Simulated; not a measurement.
# Li2Yb2S4, PBE: a self-consistent calculation at fixed positions

Program: an electronic-structure code (development build), plane waves with its own PAW datasets. The cell is a known structure type with other elements put in, at an estimated volume. It was generated, and needn't be a real material.

## Input

Lengths are in Å, energies in eV and positions fractional. Keys for the starting density, mixing and convergence are left out.

```yaml
crystal:
  lattice:
    - [0.0, 6.57835083, 0.0]
    - [-1.89900746, 1.0963945, 6.48231485]
    - [1.89900746, 1.0963945, 6.48231485]
  atoms:
    - { symbol: Li, position: [0.0, 0.0, 0.0], spin: 0.0 }
    - { symbol: Li, position: [0.5, 0.5, 0.5], spin: 0.0 }
    - { symbol: Yb, position: [0.25, 0.25, 0.25], spin: 1.0 }
    - { symbol: Yb, position: [0.75, 0.75, 0.75], spin: 1.0 }
    - { symbol: S, position: [0.37881, 0.86357, 0.86357], spin: 0.0 }
    - { symbol: S, position: [0.87881, 0.36357, 0.36357], spin: 0.0 }
    - { symbol: S, position: [0.12119, 0.63643, 0.63643], spin: 0.0 }
    - { symbol: S, position: [0.62119, 0.13643, 0.13643], spin: 0.0 }
kpoints:
  mp_grid: { grid: [3, 5, 5], shift: [0.0, 0.0, 0.0] }
magnetization:
  spin_polarized: true
scf:
  occupations: { method: fermi_dirac, width: 0.0178 }
hamiltonian:
  pseudopotentials: { kind: paw }
  xc: pbe
basis:
  ecutwfc: 420
```

## Result

- Free energy: -31619.9884 eV per cell, -3952.4986 eV per atom (its zero depends on the PAW datasets)
- Energy extrapolated to zero smearing: -31619.9824 eV per cell
- Valence electrons: 78
- k-points at the start of the run: 24
- Spin: collinear
- Total spin moment of the cell: about 1.4 μB

Electrons near each atom are the smooth valence density's integral over a sphere (radii in Å: Li 1.40, Yb 1.40, S 1.32). The spheres may overlap, only waves up to 11 Å⁻¹ are summed, and the values aren't ionic charges. The spin moments are the program's own, from other spheres that don't overlap.

| Atom | Electrons | Spin moment, μB |
|---|---|---|
| Li 1 | 2.42 | 0.00 |
| Li 2 | 2.42 | 0.00 |
| Yb 3 | 22.15 | 0.52 |
| Yb 4 | 22.15 | 0.52 |
| S 5 | 5.41 | 0.07 |
| S 6 | 5.41 | 0.07 |
| S 7 | 5.41 | 0.07 |
| S 8 | 5.41 | 0.07 |

Long-wave Fourier components of the smooth valence density, as its integral over the cell times exp(-iG·r), in electrons:

| h k l | d, Å | Re | Im |
|---|---|---|---|
| 0 1 1 | 6.482 | -41.2 | 0.00 |
| 1 0 1 | 3.243 | -29.8 | 0.00 |
| 1 1 0 | 3.243 | -29.8 | 0.00 |
| 2 0 0 | 3.243 | -29.8 | 0.00 |
| 0 2 2 | 3.241 | 26.4 | 0.00 |
| 1 0 -1 | 3.116 | 25.8 | 0.00 |
| 1 -1 0 | 3.116 | 25.8 | 0.00 |
| 2 1 1 | 3.116 | 25.8 | 0.00 |
| 1 1 2 | 2.724 | 42.9 | 0.00 |
| 1 2 1 | 2.724 | 42.9 | 0.00 |
| 2 -1 -1 | 2.724 | 42.9 | 0.00 |
| 2 2 2 | 2.511 | -23.9 | 0.00 |
| 1 -2 -1 | 2.511 | -23.9 | 0.00 |
| 1 -1 -2 | 2.511 | -23.9 | 0.00 |

This state isn't known to be the ground state.
